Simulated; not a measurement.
# Ba2P2Ag2, PBE: a self-consistent calculation at fixed positions

Program: an electronic-structure code (development build), plane waves with its own PAW datasets. The cell is strained, with displaced atoms. It was generated, and needn't be a real material.

## Input

Lengths are in Å, energies in eV and positions fractional. Keys for the starting density, mixing and convergence are left out.

```yaml
crystal:
  lattice:
    - [2.213691, 3.814441, -0.004774]
    - [-2.447102, 3.949201, 0.004979]
    - [-0.01915, 0.000232, 8.857132]
  atoms:
    - { symbol: Ba, position: [0.079633, 0.954069, 0.035333] }
    - { symbol: Ba, position: [0.970689, 0.049621, 0.497845] }
    - { symbol: P, position: [0.311676, 0.294185, 0.245346] }
    - { symbol: P, position: [0.657025, 0.648192, 0.745984] }
    - { symbol: Ag, position: [0.370837, 0.322444, 0.750551] }
    - { symbol: Ag, position: [0.744294, 0.613361, 0.256168] }
kpoints:
  mp_grid: { grid: [5, 5, 2], shift: [0.5, 0.5, 0.5] }
magnetization:
  spin_polarized: false
scf:
  occupations: { method: fermi_dirac }
  lower_state_search: "off"
hamiltonian:
  pseudopotentials: { kind: paw }
  xc: pbe
basis:
  ecutwfc: 420
```

## Result

- Free energy: -28595.0180 eV per cell, -4765.8363 eV per atom (its zero depends on the PAW datasets)
- Energy extrapolated to zero smearing: -28595.0076 eV per cell
- Valence electrons: 68
- k-points at the start of the run: 25
- Spin: not polarised

Electrons near each atom are the smooth valence density's integral over a sphere (radii in Å: Ba 1.40, P 1.39, Ag 1.40). The spheres may overlap, only waves up to 11 Å⁻¹ are summed, and the values aren't ionic charges.

| Atom | Electrons |
|---|---|
| Ba 1 | 7.40 |
| Ba 2 | 7.39 |
| P 3 | 4.66 |
| P 4 | 4.41 |
| Ag 5 | 18.11 |
| Ag 6 | 18.25 |

Long-wave Fourier components of the smooth valence density, as the integral over the cell of the density times exp(-iG·r), in electrons:

| h k l | d, Å | Re | Im |
|---|---|---|---|
| 0 0 1 | 8.857 | -0.83 | -1.93 |
| 0 0 2 | 4.428 | -26.6 | -1.41 |
| 0 1 0 | 4.099 | -10.5 | -4.34 |
| 1 0 0 | 3.891 | -3.92 | 2.23 |
| 1 1 0 | 3.877 | -7.63 | -0.28 |
| 0 1 1 | 3.725 | 18.2 | 4.87 |
| 0 1 -1 | 3.715 | -17.5 | -0.38 |
| 1 0 -1 | 3.567 | -19.9 | 6.90 |
| 1 0 1 | 3.558 | 18.7 | -14.2 |
| 1 1 -1 | 3.552 | 20.5 | -3.76 |
| 1 1 1 | 3.551 | -20.3 | 4.23 |
| 0 1 2 | 3.014 | 22.8 | 1.30 |
| 0 1 -2 | 3.003 | 23.0 | 5.29 |
| 0 0 3 | 2.952 | 0.59 | -2.24 |

This state isn't known to be the ground state.
